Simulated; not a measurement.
# Pt3Lu, PBE: a self-consistent calculation at fixed positions

Program: an electronic-structure code (development build), plane waves with its own PAW datasets. The cell is a crystal's, with a point defect. It was generated, and needn't be a real material.

## Input

Lengths are in Å, energies in eV and positions fractional. Keys for the starting density, mixing and convergence are left out.

```yaml
crystal:
  lattice:
    - [-1.997336, -0.000711, 1.995127]
    - [1.995033, -3.990136, 1.994245]
    - [1.99795, 3.991631, 1.99432]
  atoms:
    - { symbol: Pt, position: [0.992311, 0.006594, 0.995652] }
    - { symbol: Pt, position: [0.988692, 0.496788, 0.499305] }
    - { symbol: Pt, position: [0.485439, 0.009987, 0.515729] }
    - { symbol: Lu, position: [0.481701, 0.523084, 0.003412] }
kpoints:
  mp_grid: { grid: [6, 4, 4], shift: [0.0, 0.0, 0.5] }
magnetization:
  spin_polarized: false
scf:
  occupations: { method: fermi_dirac }
  lower_state_search: "off"
hamiltonian:
  pseudopotentials: { kind: paw }
  xc: pbe
basis:
  ecutwfc: 420
```

## Result

- Free energy: -52303.9559 eV per cell, -13075.9890 eV per atom (its zero depends on the PAW datasets)
- Energy extrapolated to zero smearing: -52303.9254 eV per cell
- Valence electrons: 79
- k-points at the start of the run: 48
- Spin: not polarised

Electrons near each atom are the smooth valence density's integral over a sphere (radii in Å: Pt 1.40, Lu 1.40). The spheres may overlap, only waves up to 11 Å⁻¹ are summed, and the values aren't ionic charges.

| Atom | Electrons |
|---|---|
| Pt 1 | 17.17 |
| Pt 2 | 17.16 |
| Pt 3 | 17.06 |
| Lu 4 | 23.36 |

Long-wave Fourier components of the smooth valence density, as its integral over the cell times exp(-iG·r), in electrons:

| h k l | d, Å | Re | Im |
|---|---|---|---|
| 0 0 1 | 4.609 | 6.53 | 1.30 |
| 0 1 0 | 4.607 | -6.29 | 1.24 |
| 0 1 -1 | 3.991 | -6.25 | 1.27 |
| 1 0 0 | 2.823 | -6.26 | -1.62 |
| 0 1 1 | 2.822 | -5.97 | 4.50 |
| 1 0 -1 | 2.409 | -6.32 | -0.80 |
| 1 -1 0 | 2.408 | 5.91 | 2.82 |
| 0 1 -2 | 2.407 | -6.30 | 1.75 |
| 1 1 0 | 2.406 | 6.36 | -1.39 |
| 1 0 1 | 2.406 | -6.26 | -1.44 |
| 0 2 -1 | 2.406 | 5.69 | -4.92 |
| 1 1 -1 | 2.305 | 38.1 | 1.43 |
| 0 0 2 | 2.305 | 37.9 | -1.67 |
| 1 -1 1 | 2.304 | 37.7 | 5.18 |

This state isn't known to be the ground state.
